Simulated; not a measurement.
# CsPbMo3, r2SCAN: a self-consistent calculation at fixed positions

Program: an electronic-structure code (development build), plane waves with its own PAW datasets. The cell is a known structure type with other elements put in, at an estimated volume. It was generated, and needn't be a real material.

## Input

Lengths are in Å, energies in eV and positions fractional. Keys for the starting density, mixing and convergence are left out.

```yaml
crystal:
  lattice:
    - [5.21773659, 0.0, 0.0]
    - [0.0, 5.21773659, 0.0]
    - [0.0, 0.0, 5.21773659]
  atoms:
    - { symbol: Cs, position: [0.0, 0.0, 0.0] }
    - { symbol: Pb, position: [0.5, 0.5, 0.5] }
    - { symbol: Mo, position: [0.5, 0.5, 0.0] }
    - { symbol: Mo, position: [0.0, 0.5, 0.5] }
    - { symbol: Mo, position: [0.5, 0.0, 0.5] }
kpoints:
  mp_grid: { grid: [4, 4, 4], shift: [0.0, 0.0, 0.0] }
magnetization:
  spin_polarized: false
scf:
  occupations: { method: fermi_dirac }
  lower_state_search: "off"
hamiltonian:
  pseudopotentials: { kind: paw }
  xc: r2scan
basis:
  ecutwfc: 500
```

## Result

- Free energy: -32495.7304 eV per cell, -6499.1461 eV per atom (its zero depends on the PAW datasets)
- Energy extrapolated to zero smearing: -32495.5559 eV per cell
- Valence electrons: 65
- k-points at the start of the run: 10
- Spin: not polarised

Electrons near each atom are the smooth valence density's integral over a sphere (radii in Å: Cs 1.40, Pb 1.40, Mo 1.40). The spheres may overlap, only waves up to 11 Å⁻¹ are summed, and the values aren't ionic charges.

| Atom | Electrons |
|---|---|
| Cs 1 | 6.71 |
| Pb 2 | 12.73 |
| Mo 3 | 12.34 |
| Mo 4 | 12.34 |
| Mo 5 | 12.34 |

Long-wave Fourier components of the smooth valence density, as its integral over the cell times exp(-iG·r), in electrons:

| h k l | d, Å | Re | Im |
|---|---|---|---|
| 0 0 1 | 5.218 | -16.4 | 0.00 |
| 0 1 0 | 5.218 | -16.4 | 0.00 |
| 1 0 0 | 5.218 | -16.4 | 0.00 |
| 0 1 1 | 3.689 | 4.09 | 0.00 |
| 0 1 -1 | 3.689 | 4.09 | 0.00 |
| 1 0 1 | 3.689 | 4.09 | 0.00 |
| 1 0 -1 | 3.689 | 4.09 | 0.00 |
| 1 1 0 | 3.689 | 4.09 | 0.00 |
| 1 -1 0 | 3.689 | 4.09 | 0.00 |
| 1 1 1 | 3.013 | 18.4 | 0.00 |
| 1 1 -1 | 3.013 | 18.4 | 0.00 |
| 1 -1 1 | 3.013 | 18.4 | 0.00 |
| 1 -1 -1 | 3.013 | 18.4 | 0.00 |
| 0 0 2 | 2.609 | 28.1 | 0.00 |

This state isn't known to be the ground state.
